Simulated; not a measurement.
# Sb2Cd2Br4O4, a composed functional: a self-consistent calculation at fixed positions

Program: an electronic-structure code (development build), plane waves with its own PAW datasets. The cell is a known structure type with other elements put in, at an estimated volume. It was generated, and needn't be a real material.

## Input

Lengths are in Å, energies in eV and positions fractional. Keys for the starting density, mixing and convergence are left out.

```yaml
crystal:
  lattice:
    - [0.0, 5.981883, 0.0]
    - [7.182902, -2.990941, 0.0]
    - [1.592962, 0.0, -6.438329]
  atoms:
    - { symbol: Sb, position: [0.18497, 0.0, 0.75] }
    - { symbol: Sb, position: [0.81503, 0.0, 0.25] }
    - { symbol: Cd, position: [0.5, 0.5, 0.0] }
    - { symbol: Cd, position: [0.0, 0.5, 0.5] }
    - { symbol: Br, position: [0.7438, 0.3928, 0.8171] }
    - { symbol: Br, position: [0.351, 0.6072, 0.6829] }
    - { symbol: Br, position: [0.2562, 0.6072, 0.1829] }
    - { symbol: Br, position: [0.649, 0.3928, 0.3171] }
    - { symbol: O, position: [0.1858, 0.1958, 0.0325] }
    - { symbol: O, position: [0.99, 0.8042, 0.4675] }
    - { symbol: O, position: [0.8142, 0.8042, 0.9675] }
    - { symbol: O, position: [0.01, 0.1958, 0.5325] }
kpoints:
  mp_grid: { grid: [4, 3, 3], shift: [0.5, 0.0, 0.5] }
magnetization:
  spin_polarized: false
scf:
  occupations: { method: fermi_dirac, width: 0.0271 }
  lower_state_search: "off"
hamiltonian:
  pseudopotentials: { kind: paw }
  xc:
    exchange: { pbe: { weight: 1.0, kappa: 1.022, mu: 0.1365 } }
    correlation: { pbe: { weight: 1.0, beta: 0.0887 } }
basis:
  ecutwfc: 420
```

## Result

- Free energy: -42331.6286 eV per cell, -3527.6357 eV per atom (its zero depends on the PAW datasets)
- Energy extrapolated to zero smearing: -42331.6047 eV per cell
- Valence electrons: 122
- k-points at the start of the run: 18
- Spin: not polarised

Electrons near each atom are the smooth valence density's integral over a sphere (radii in Å: Sb 1.40, Cd 1.40, Br 1.40, O 0.95). The spheres may overlap, only waves up to 11 Å⁻¹ are summed, and the values aren't ionic charges.

| Atom | Electrons |
|---|---|
| Sb 1 | 12.56 |
| Sb 2 | 12.56 |
| Cd 3 | 19.16 |
| Cd 4 | 19.16 |
| Br 5 | 6.26 |
| Br 6 | 6.26 |
| Br 7 | 6.26 |
| Br 8 | 6.26 |
| O 9 | 5.38 |
| O 10 | 5.38 |
| O 11 | 5.38 |
| O 12 | 5.38 |

Long-wave Fourier components of the smooth valence density, as its integral over the cell times exp(-iG·r), in electrons:

| h k l | d, Å | Re | Im |
|---|---|---|---|
| 0 1 0 | 6.973 | -21.2 | 0.00 |
| 1 -1 0 | 5.497 | 18.5 | 0.00 |
| 1 0 0 | 5.497 | 18.5 | 0.00 |
| 1 -1 -1 | 4.391 | 19.7 | 0.00 |
| 1 0 1 | 4.391 | -19.7 | 0.00 |
| 1 -1 1 | 3.998 | 51.3 | 0.00 |
| 1 0 -1 | 3.998 | -51.3 | 0.00 |
| 1 -2 0 | 3.671 | 15.8 | 0.00 |
| 1 1 0 | 3.671 | 15.8 | 0.00 |
| 0 2 0 | 3.486 | 36.8 | 0.00 |
| 1 -2 -1 | 3.486 | -40.2 | 0.00 |
| 1 1 1 | 3.486 | 40.2 | 0.00 |
| 0 1 2 | 3.233 | -35.0 | 0.00 |
| 0 0 2 | 3.219 | 18.0 | 0.00 |

This state isn't known to be the ground state.
